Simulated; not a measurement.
# NP, a composed functional: a self-consistent calculation at fixed positions

Program: an electronic-structure code (development build), plane waves with its own PAW datasets. The system is an isolated atom, molecule or cluster in a periodic box.

## Input

Lengths are in Å, energies in eV and positions fractional. Keys for the starting density, mixing and convergence are left out.

```yaml
crystal:
  lattice:
    - [11.485393, 0.0, 0.0]
    - [0.0, 10.016332, 0.0]
    - [0.0, 0.0, 10.223749]
  atoms:
    - { symbol: "N", position: [0.858537, 0.980641, 0.726097] }
    - { symbol: P, position: [0.676984, 0.056524, 0.64129] }
kpoints:
  mp_grid: { grid: [1, 1, 1], shift: [0.0, 0.0, 0.0] }
magnetization:
  spin_polarized: false
scf:
  occupations: { method: fermi_dirac }
  lower_state_search: "off"
hamiltonian:
  pseudopotentials: { kind: paw }
  xc: { exchange: r2scan, correlation: pbesol }
basis:
  ecutwfc: 500
```

## Result

- Free energy: -1137.9645 eV per cell, -568.9822 eV per atom (its zero depends on the PAW datasets)
- Energy extrapolated to zero smearing: -1137.9605 eV per cell
- Valence electrons: 10
- k-points at the start of the run: 1
- Spin: not polarised

Electrons near each atom are the smooth valence density's integral over a sphere (radii in Å: N 1.02, P 1.39). The spheres may overlap, only waves up to 11 Å⁻¹ are summed, and the values aren't ionic charges.

| Atom | Electrons |
|---|---|
| N 1 | 4.08 |
| P 2 | 3.65 |

Long-wave Fourier components of the smooth valence density, as its integral over the cell times exp(-iG·r), in electrons:

| h k l | d, Å | Re | Im |
|---|---|---|---|
| 1 0 0 | 11.485 | 1.21 | 7.92 |
| 0 0 1 | 10.224 | -3.49 | 8.30 |
| 0 1 0 | 10.016 | 9.00 | -0.90 |
| 1 0 1 | 7.636 | -5.89 | -1.26 |
| 1 0 -1 | 7.636 | 7.17 | -4.45 |
| 1 1 0 | 7.549 | 2.13 | 8.06 |
| 1 -1 0 | 7.549 | 0.53 | 6.15 |
| 0 1 1 | 7.155 | -2.54 | 8.30 |
| 0 1 -1 | 7.155 | -3.54 | -6.77 |
| 1 1 1 | 6.073 | -6.81 | -0.78 |
| 1 1 -1 | 6.073 | 6.53 | -4.98 |
| 1 -1 1 | 6.073 | -4.00 | -0.90 |
| 1 -1 -1 | 6.073 | 6.30 | -3.26 |
| 2 0 0 | 5.743 | -3.18 | 1.62 |

This state isn't known to be the ground state.
